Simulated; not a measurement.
# Nd3Sc, RPBE: a self-consistent calculation at fixed positions

Program: an electronic-structure code (development build), plane waves with its own PAW datasets. The cell is a known structure type with other elements put in, at an estimated volume. It was generated, and needn't be a real material.

## Input

Lengths are in Å, energies in eV and positions fractional. Keys for the starting density, mixing and convergence are left out.

```yaml
crystal:
  lattice:
    - [4.866063, 0.0, 0.0]
    - [0.0, 4.866063, 0.0]
    - [0.0, 0.0, 4.866063]
  atoms:
    - { symbol: Nd, position: [0.0, 0.5, 0.5] }
    - { symbol: Nd, position: [0.5, 0.0, 0.5] }
    - { symbol: Nd, position: [0.5, 0.5, 0.0] }
    - { symbol: Sc, position: [0.0, 0.0, 0.0] }
kpoints:
  mp_grid: { grid: [4, 4, 4], shift: [0.0, 0.0, 0.0] }
magnetization:
  spin_polarized: false
scf:
  occupations: { method: methfessel_paxton, width: 0.0752 }
  lower_state_search: "off"
hamiltonian:
  pseudopotentials: { kind: paw }
  xc: rpbe
basis:
  ecutwfc: 420
```

## Result

- Free energy: -24158.0828 eV per cell, -6039.5207 eV per atom (its zero depends on the PAW datasets)
- Energy extrapolated to zero smearing: -24158.0851 eV per cell
- Valence electrons: 53
- k-points at the start of the run: 10
- Spin: not polarised

Electrons near each atom are the smooth valence density's integral over a sphere (radii in Å: Nd 1.40, Sc 1.40). The spheres may overlap, only waves up to 11 Å⁻¹ are summed, and the values aren't ionic charges.

| Atom | Electrons |
|---|---|
| Nd 1 | 11.64 |
| Nd 2 | 11.64 |
| Nd 3 | 11.64 |
| Sc 4 | 9.46 |

Long-wave Fourier components of the smooth valence density, as its integral over the cell times exp(-iG·r), in electrons:

| h k l | d, Å | Re | Im |
|---|---|---|---|
| 0 0 1 | 4.866 | -1.55 | 0.00 |
| 0 1 0 | 4.866 | -1.55 | 0.00 |
| 1 0 0 | 4.866 | -1.55 | 0.00 |
| 0 1 1 | 3.441 | -0.64 | 0.00 |
| 0 1 -1 | 3.441 | -0.64 | 0.00 |
| 1 0 1 | 3.441 | -0.64 | 0.00 |
| 1 0 -1 | 3.441 | -0.64 | 0.00 |
| 1 1 0 | 3.441 | -0.64 | 0.00 |
| 1 -1 0 | 3.441 | -0.64 | 0.00 |
| 1 1 1 | 2.809 | 23.7 | 0.00 |
| 1 1 -1 | 2.809 | 23.7 | 0.00 |
| 1 -1 1 | 2.809 | 23.7 | 0.00 |
| 1 -1 -1 | 2.809 | 23.7 | 0.00 |
| 0 0 2 | 2.433 | 19.5 | 0.00 |

This state isn't known to be the ground state.
